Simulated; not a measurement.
# CdZr2Sb3, r2SCAN: a self-consistent calculation at fixed positions

Program: an electronic-structure code (development build), plane waves with its own PAW datasets. The cell is a known structure type with other elements put in, at an estimated volume. It was generated, and needn't be a real material.

## Input

Lengths are in Å, energies in eV and positions fractional. Keys for the starting density, mixing and convergence are left out.

```yaml
crystal:
  lattice:
    - [4.029421, 0.0, 0.0]
    - [0.0, 4.029421, 0.0]
    - [0.0, 0.0, 8.893583]
  atoms:
    - { symbol: Cd, position: [0.0, 0.0, 0.0] }
    - { symbol: Zr, position: [0.0, 0.5, 0.7365] }
    - { symbol: Zr, position: [0.5, 0.0, 0.2635] }
    - { symbol: Sb, position: [0.5, 0.5, 0.0] }
    - { symbol: Sb, position: [0.0, 0.5, 0.3835] }
    - { symbol: Sb, position: [0.5, 0.0, 0.6165] }
kpoints:
  mp_grid: { grid: [5, 5, 2], shift: [0.5, 0.5, 0.0] }
magnetization:
  spin_polarized: false
scf:
  occupations: { method: fermi_dirac }
  lower_state_search: "off"
hamiltonian:
  pseudopotentials: { kind: paw }
  xc: r2scan
basis:
  ecutwfc: 500
```

## Result

- Free energy: -36158.7622 eV per cell, -6026.4604 eV per atom (its zero depends on the PAW datasets)
- Energy extrapolated to zero smearing: -36158.6963 eV per cell
- Valence electrons: 89
- k-points at the start of the run: 12
- Spin: not polarised

Electrons near each atom are the smooth valence density's integral over a sphere (radii in Å: Cd 1.40, Zr 1.40, Sb 1.40). The spheres may overlap, only waves up to 11 Å⁻¹ are summed, and the values aren't ionic charges.

| Atom | Electrons |
|---|---|
| Cd 1 | 18.94 |
| Zr 2 | 9.90 |
| Zr 3 | 9.90 |
| Sb 4 | 13.27 |
| Sb 5 | 13.16 |
| Sb 6 | 13.16 |

Long-wave Fourier components of the smooth valence density, as its integral over the cell times exp(-iG·r), in electrons:

| h k l | d, Å | Re | Im |
|---|---|---|---|
| 0 0 1 | 8.894 | 10.3 | 0.00 |
| 0 0 2 | 4.447 | 13.8 | 0.00 |
| 0 1 0 | 4.029 | 4.87 | 0.00 |
| 1 0 0 | 4.029 | 4.87 | 0.00 |
| 0 1 1 | 3.670 | 4.81 | -0.51 |
| 0 1 -1 | 3.670 | 4.81 | 0.51 |
| 1 0 1 | 3.670 | 4.81 | 0.51 |
| 1 0 -1 | 3.670 | 4.81 | -0.51 |
| 0 1 2 | 2.986 | 4.54 | -15.7 |
| 0 1 -2 | 2.986 | 4.54 | 15.7 |
| 1 0 2 | 2.986 | 4.54 | 15.7 |
| 1 0 -2 | 2.986 | 4.54 | -15.7 |
| 0 0 3 | 2.965 | 35.4 | 0.00 |
| 1 1 0 | 2.849 | -6.39 | 0.00 |

This state isn't known to be the ground state.
